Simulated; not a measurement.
# Cd2Sb2Ca, PBEsol: a self-consistent calculation at fixed positions

Program: an electronic-structure code (development build), plane waves with its own PAW datasets. The cell matches entry 7221360 of the Crystallography Open Database, at 1.036 times its volume per atom.

## Input

Lengths are in Å, energies in eV and positions fractional. Keys for the starting density, mixing and convergence are left out.

```yaml
crystal:
  lattice:
    - [2.351927, 4.073655, 0.0]
    - [-2.351927, 4.073655, 0.0]
    - [0.0, 0.0, 7.686637]
  atoms:
    - { symbol: Cd, position: [0.3333, 0.3334, 0.6297] }
    - { symbol: Cd, position: [0.6667, 0.6666, 0.3703] }
    - { symbol: Sb, position: [0.3333, 0.3334, 0.2387] }
    - { symbol: Sb, position: [0.6667, 0.6666, 0.7613] }
    - { symbol: Ca, position: [0.0, 0.0, 0.0] }
kpoints:
  mp_grid: { grid: [5, 5, 3], shift: [0.0, 0.0, 0.5] }
magnetization:
  spin_polarized: false
scf:
  occupations: { method: fermi_dirac }
  lower_state_search: "off"
hamiltonian:
  pseudopotentials: { kind: paw }
  xc: pbesol
basis:
  ecutwfc: 420
```

## Result

- Free energy: -30980.2421 eV per cell, -6196.0484 eV per atom (its zero depends on the PAW datasets)
- Energy extrapolated to zero smearing: -30980.2357 eV per cell
- Valence electrons: 80
- k-points at the start of the run: 24
- Spin: not polarised

Electrons near each atom are the smooth valence density's integral over a sphere (radii in Å: Cd 1.40, Sb 1.40, Ca 1.40). The spheres may overlap, only waves up to 11 Å⁻¹ are summed, and the values aren't ionic charges.

| Atom | Electrons |
|---|---|
| Cd 1 | 18.69 |
| Cd 2 | 18.69 |
| Sb 3 | 13.20 |
| Sb 4 | 13.20 |
| Ca 5 | 8.36 |

Long-wave Fourier components of the smooth valence density, as its integral over the cell times exp(-iG·r), in electrons:

| h k l | d, Å | Re | Im |
|---|---|---|---|
| 0 0 1 | 7.687 | -14.8 | 0.00 |
| 0 1 0 | 4.074 | -20.0 | 0.00 |
| 1 0 0 | 4.074 | -20.0 | 0.00 |
| 1 1 0 | 4.074 | -20.0 | 0.00 |
| 0 0 2 | 3.843 | -16.3 | 0.00 |
| 0 1 1 | 3.599 | 17.1 | 0.00 |
| 0 1 -1 | 3.599 | 14.6 | 0.00 |
| 1 0 1 | 3.599 | 17.0 | 0.00 |
| 1 0 -1 | 3.599 | 14.6 | 0.00 |
| 1 1 1 | 3.599 | 14.6 | 0.00 |
| 1 1 -1 | 3.599 | 17.0 | 0.00 |
| 0 1 2 | 2.796 | -9.86 | 0.00 |
| 0 1 -2 | 2.796 | 38.4 | 0.00 |
| 1 0 2 | 2.796 | -9.88 | 0.00 |

This state isn't known to be the ground state.
